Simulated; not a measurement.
# Cd2V4O8, r2SCAN: a self-consistent calculation at fixed positions

Program: an electronic-structure code (development build), plane waves with its own PAW datasets. The cell matches entry 9012330 of the Crystallography Open Database, at 0.995 times its volume per atom.

## Input

Lengths are in Å, energies in eV and positions fractional. Keys for the starting density, mixing and convergence are left out.

```yaml
crystal:
  lattice:
    - [0.0, 4.33999529, 4.33999529]
    - [4.33999529, 0.0, 4.33999529]
    - [4.33999529, 4.33999529, 0.0]
  atoms:
    - { symbol: Cd, position: [0.0, 0.0, 0.0] }
    - { symbol: Cd, position: [0.25, 0.25, 0.25] }
    - { symbol: V, position: [0.625, 0.625, 0.625] }
    - { symbol: V, position: [0.125, 0.625, 0.625] }
    - { symbol: V, position: [0.625, 0.625, 0.125] }
    - { symbol: V, position: [0.625, 0.125, 0.625] }
    - { symbol: O, position: [0.394, 0.394, 0.394] }
    - { symbol: O, position: [0.432, 0.856, 0.856] }
    - { symbol: O, position: [0.394, 0.394, 0.818] }
    - { symbol: O, position: [0.856, 0.432, 0.856] }
    - { symbol: O, position: [0.818, 0.394, 0.394] }
    - { symbol: O, position: [0.856, 0.856, 0.856] }
    - { symbol: O, position: [0.394, 0.818, 0.394] }
    - { symbol: O, position: [0.856, 0.856, 0.432] }
kpoints:
  mp_grid: { grid: [4, 4, 4], shift: [0.0, 0.0, 0.0] }
magnetization:
  spin_polarized: false
scf:
  occupations: { method: fermi_dirac, width: 0.0103 }
  lower_state_search: "off"
hamiltonian:
  pseudopotentials: { kind: paw }
  xc: r2scan
basis:
  ecutwfc: 500
```

## Result

- Free energy: -32759.9273 eV per cell, -2339.9948 eV per atom (its zero depends on the PAW datasets)
- Energy extrapolated to zero smearing: -32759.9244 eV per cell
- Valence electrons: 140
- k-points at the start of the run: 8
- Spin: not polarised

Electrons near each atom are the smooth valence density's integral over a sphere (radii in Å: Cd 1.40, V 1.40, O 0.95). The spheres may overlap, only waves up to 11 Å⁻¹ are summed, and the values aren't ionic charges.

| Atom | Electrons |
|---|---|
| Cd 1 | 18.83 |
| Cd 2 | 18.83 |
| V 3 | 12.77 |
| V 4 | 12.77 |
| V 5 | 12.77 |
| V 6 | 12.77 |
| O 7 | 5.77 |
| O 8 | 5.77 |
| O 9 | 5.77 |
| O 10 | 5.77 |
| O 11 | 5.77 |
| O 12 | 5.77 |
| O 13 | 5.77 |
| O 14 | 5.77 |

Long-wave Fourier components of the smooth valence density, as its integral over the cell times exp(-iG·r), in electrons:

| h k l | d, Å | Re | Im |
|---|---|---|---|
| 0 0 1 | 5.011 | -3.63 | 3.63 |
| 0 1 0 | 5.011 | -3.63 | 3.63 |
| 1 0 0 | 5.011 | -3.63 | 3.63 |
| 1 1 1 | 5.011 | -3.63 | -3.63 |
| 0 1 -1 | 3.069 | 29.3 | 0.00 |
| 1 0 -1 | 3.069 | 29.3 | 0.00 |
| 1 1 2 | 3.069 | 29.3 | 0.00 |
| 1 -1 0 | 3.069 | 29.3 | 0.00 |
| 1 2 1 | 3.069 | 29.3 | 0.00 |
| 2 1 1 | 3.069 | 29.3 | 0.00 |
| 0 1 2 | 2.617 | 21.3 | 21.3 |
| 0 2 1 | 2.617 | 21.3 | 21.3 |
| 1 0 2 | 2.617 | 21.3 | 21.3 |
| 1 1 -1 | 2.617 | 21.3 | -21.3 |

This state isn't known to be the ground state.
